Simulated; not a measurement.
# Sb4As2S4, a composed functional: a self-consistent calculation at fixed positions

Program: an electronic-structure code (development build), plane waves with its own PAW datasets. The cell is a slab in vacuum. It was generated, and needn't be a real material.

## Input

Lengths are in Å, energies in eV and positions fractional. Keys for the starting density, mixing and convergence are left out.

```yaml
crystal:
  lattice:
    - [5.770034, 0.0, 0.0]
    - [0.418257, 11.607346, 0.0]
    - [0.0, 0.0, 10.861562]
  atoms:
    - { symbol: Sb, position: [0.632138, 0.79185, 0.170731] }
    - { symbol: Sb, position: [0.012505, 0.142096, 0.313203] }
    - { symbol: Sb, position: [0.222242, 0.586152, 0.041205] }
    - { symbol: Sb, position: [0.71147, 0.374837, 0.099456] }
    - { symbol: As, position: [0.724358, 0.979902, 0.023431] }
    - { symbol: As, position: [0.158264, 0.987883, 0.107158] }
    - { symbol: S, position: [0.030314, 0.738645, 0.240158] }
    - { symbol: S, position: [0.643026, 0.208422, 0.252212] }
    - { symbol: S, position: [0.5831, 0.538685, 0.31542] }
    - { symbol: S, position: [0.085622, 0.37376, 0.1722] }
kpoints:
  mp_grid: { grid: [3, 2, 1], shift: [0.0, 0.5, 0.0] }
magnetization:
  spin_polarized: false
scf:
  occupations: { method: gaussian, width: 0.0549 }
  lower_state_search: "off"
hamiltonian:
  pseudopotentials: { kind: paw }
  xc: { exchange: { b88: 0.56, slater: 0.44 }, correlation: lda }
basis:
  ecutwfc: 420
```

## Result

- Free energy: -39136.3672 eV per cell, -3913.6367 eV per atom (its zero depends on the PAW datasets)
- Energy extrapolated to zero smearing: -39136.3667 eV per cell
- Valence electrons: 114
- k-points at the start of the run: 3
- Spin: not polarised

Electrons near each atom are the smooth valence density's integral over a sphere (radii in Å: Sb 1.40, As 1.40, S 1.32). The spheres may overlap, only waves up to 11 Å⁻¹ are summed, and the values aren't ionic charges.

| Atom | Electrons |
|---|---|
| Sb 1 | 12.92 |
| Sb 2 | 12.98 |
| Sb 3 | 12.74 |
| Sb 4 | 13.00 |
| As 5 | 13.70 |
| As 6 | 13.63 |
| S 7 | 5.06 |
| S 8 | 5.30 |
| S 9 | 4.88 |
| S 10 | 5.23 |

Long-wave Fourier components of the smooth valence density, as its integral over the cell times exp(-iG·r), in electrons:

| h k l | d, Å | Re | Im |
|---|---|---|---|
| 0 1 0 | 11.607 | 10.7 | 0.39 |
| 0 0 1 | 10.862 | 52.6 | -70.2 |
| 0 1 1 | 7.931 | 1.35 | 4.09 |
| 0 1 -1 | 7.931 | 7.62 | 15.9 |
| 0 2 0 | 5.804 | 13.5 | 0.23 |
| 1 0 0 | 5.766 | 9.91 | 12.9 |
| 0 0 2 | 5.431 | -0.60 | -36.7 |
| 1 1 0 | 5.240 | 17.0 | -4.54 |
| 0 2 1 | 5.119 | 21.2 | 19.7 |
| 0 2 -1 | 5.119 | 22.2 | 9.46 |
| 1 0 1 | 5.093 | 6.85 | -3.50 |
| 1 0 -1 | 5.093 | -10.3 | 13.0 |
| 1 -1 0 | 5.092 | 4.31 | 16.2 |
| 0 1 2 | 4.919 | 10.2 | 4.75 |

This state isn't known to be the ground state.
